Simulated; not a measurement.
# Ca2Ni2Ga4, PBE: a self-consistent calculation at fixed positions

Program: an electronic-structure code (development build), plane waves with its own PAW datasets. The cell matches entry 8103269 of the Crystallography Open Database, at 1.002 times its volume per atom.

## Input

Lengths are in Å, energies in eV and positions fractional. Keys for the starting density, mixing and convergence are left out.

```yaml
crystal:
  lattice:
    - [4.061068, 0.0, 0.0]
    - [2.030534, -5.186123, 0.0]
    - [0.0, 0.0, -6.964804]
  atoms:
    - { symbol: Ca, position: [0.4421, 0.1158, 0.25] }
    - { symbol: Ca, position: [0.5579, 0.8842, 0.75] }
    - { symbol: Ni, position: [0.2814, 0.4372, 0.75] }
    - { symbol: Ni, position: [0.7186, 0.5628, 0.25] }
    - { symbol: Ga, position: [0.1608, 0.6784, 0.4432] }
    - { symbol: Ga, position: [0.8392, 0.3216, 0.9432] }
    - { symbol: Ga, position: [0.8392, 0.3216, 0.5568] }
    - { symbol: Ga, position: [0.1608, 0.6784, 0.0568] }
kpoints:
  mp_grid: { grid: [5, 4, 3], shift: [0.0, 0.5, 0.5] }
magnetization:
  spin_polarized: false
scf:
  occupations: { method: fermi_dirac }
  lower_state_search: "off"
hamiltonian:
  pseudopotentials: { kind: paw }
  xc: pbe
basis:
  ecutwfc: 420
```

## Result

- Free energy: -30449.3205 eV per cell, -3806.1651 eV per atom (its zero depends on the PAW datasets)
- Energy extrapolated to zero smearing: -30449.2515 eV per cell
- Valence electrons: 108
- k-points at the start of the run: 20
- Spin: not polarised

Electrons near each atom are the smooth valence density's integral over a sphere (radii in Å: Ca 1.40, Ni 1.38, Ga 1.40). The spheres may overlap, only waves up to 11 Å⁻¹ are summed, and the values aren't ionic charges.

| Atom | Electrons |
|---|---|
| Ca 1 | 8.53 |
| Ca 2 | 8.53 |
| Ni 3 | 17.81 |
| Ni 4 | 17.81 |
| Ga 5 | 12.13 |
| Ga 6 | 12.13 |
| Ga 7 | 12.13 |
| Ga 8 | 12.13 |

Long-wave Fourier components of the smooth valence density, as its integral over the cell times exp(-iG·r), in electrons:

| h k l | d, Å | Re | Im |
|---|---|---|---|
| 0 1 0 | 5.186 | -38.0 | 0.00 |
| 0 1 1 | 4.160 | 15.8 | 0.00 |
| 0 1 -1 | 4.160 | -15.8 | 0.00 |
| 1 0 0 | 3.781 | 3.35 | 0.00 |
| 1 1 0 | 3.781 | 3.35 | 0.00 |
| 0 0 2 | 3.482 | -12.1 | 0.00 |
| 1 0 1 | 3.323 | 12.4 | 0.00 |
| 1 0 -1 | 3.323 | -12.4 | 0.00 |
| 1 1 1 | 3.323 | -12.4 | 0.00 |
| 1 1 -1 | 3.323 | 12.4 | 0.00 |
| 0 1 2 | 2.891 | 4.94 | 0.00 |
| 0 1 -2 | 2.891 | 4.94 | 0.00 |
| 1 2 0 | 2.633 | -23.8 | 0.00 |
| 1 -1 0 | 2.633 | -23.8 | 0.00 |

This state isn't known to be the ground state.
